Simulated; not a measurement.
# SnNi2Tm, PBE: a self-consistent calculation at fixed positions

Program: an electronic-structure code (development build), plane waves with its own PAW datasets. The cell is a known structure type with other elements put in, then strained and with its atoms displaced. It was generated, and needn't be a real material.

## Input

Lengths are in Å, energies in eV and positions fractional. Keys for the starting density, mixing and convergence are left out.

```yaml
crystal:
  lattice:
    - [0.078898, 3.277194, 3.280925]
    - [3.307145, 0.041965, 3.317858]
    - [3.225143, 3.232126, 0.123967]
  atoms:
    - { symbol: Sn, position: [0.517171, 0.464486, 0.53481] }
    - { symbol: Ni, position: [0.321595, 0.226637, 0.172457] }
    - { symbol: Ni, position: [0.774367, 0.764394, 0.701707] }
    - { symbol: Tm, position: [0.00166, 0.964101, 0.969928] }
kpoints:
  mp_grid: { grid: [5, 5, 5], shift: [0.5, 0.0, 0.5] }
magnetization:
  spin_polarized: false
scf:
  occupations: { method: fermi_dirac }
  lower_state_search: "off"
hamiltonian:
  pseudopotentials: { kind: paw }
  xc: pbe
basis:
  ecutwfc: 420
```

## Result

- Free energy: -30615.6878 eV per cell, -7653.9220 eV per atom (its zero depends on the PAW datasets)
- Energy extrapolated to zero smearing: -30615.4589 eV per cell
- Valence electrons: 73
- k-points at the start of the run: 63
- Spin: not polarised

Electrons near each atom are the smooth valence density's integral over a sphere (radii in Å: Sn 1.40, Ni 1.38, Tm 1.40). The spheres may overlap, only waves up to 11 Å⁻¹ are summed, and the values aren't ionic charges.

| Atom | Electrons |
|---|---|
| Sn 1 | 12.45 |
| Ni 2 | 17.71 |
| Ni 3 | 17.58 |
| Tm 4 | 21.11 |

Long-wave Fourier components of the smooth valence density, as its integral over the cell times exp(-iG·r), in electrons:

| h k l | d, Å | Re | Im |
|---|---|---|---|
| 1 1 1 | 3.826 | 4.79 | 7.81 |
| 0 1 0 | 3.761 | 11.4 | 1.92 |
| 1 0 0 | 3.704 | 3.82 | 2.17 |
| 0 0 1 | 3.636 | 10.4 | 6.38 |
| 1 1 0 | 3.233 | -2.48 | 12.2 |
| 1 0 1 | 3.233 | -3.69 | -2.53 |
| 0 1 1 | 3.224 | -1.46 | -4.72 |
| 1 2 1 | 2.342 | 40.0 | 12.1 |
| 2 1 1 | 2.318 | 41.3 | -0.44 |
| 1 -1 0 | 2.285 | 39.7 | -12.3 |
| 1 1 2 | 2.280 | 36.5 | 16.7 |
| 0 1 -1 | 2.256 | 39.8 | -5.25 |
| 1 0 -1 | 2.228 | 35.4 | -16.1 |
| 2 2 1 | 1.991 | 4.88 | 6.53 |

This state isn't known to be the ground state.
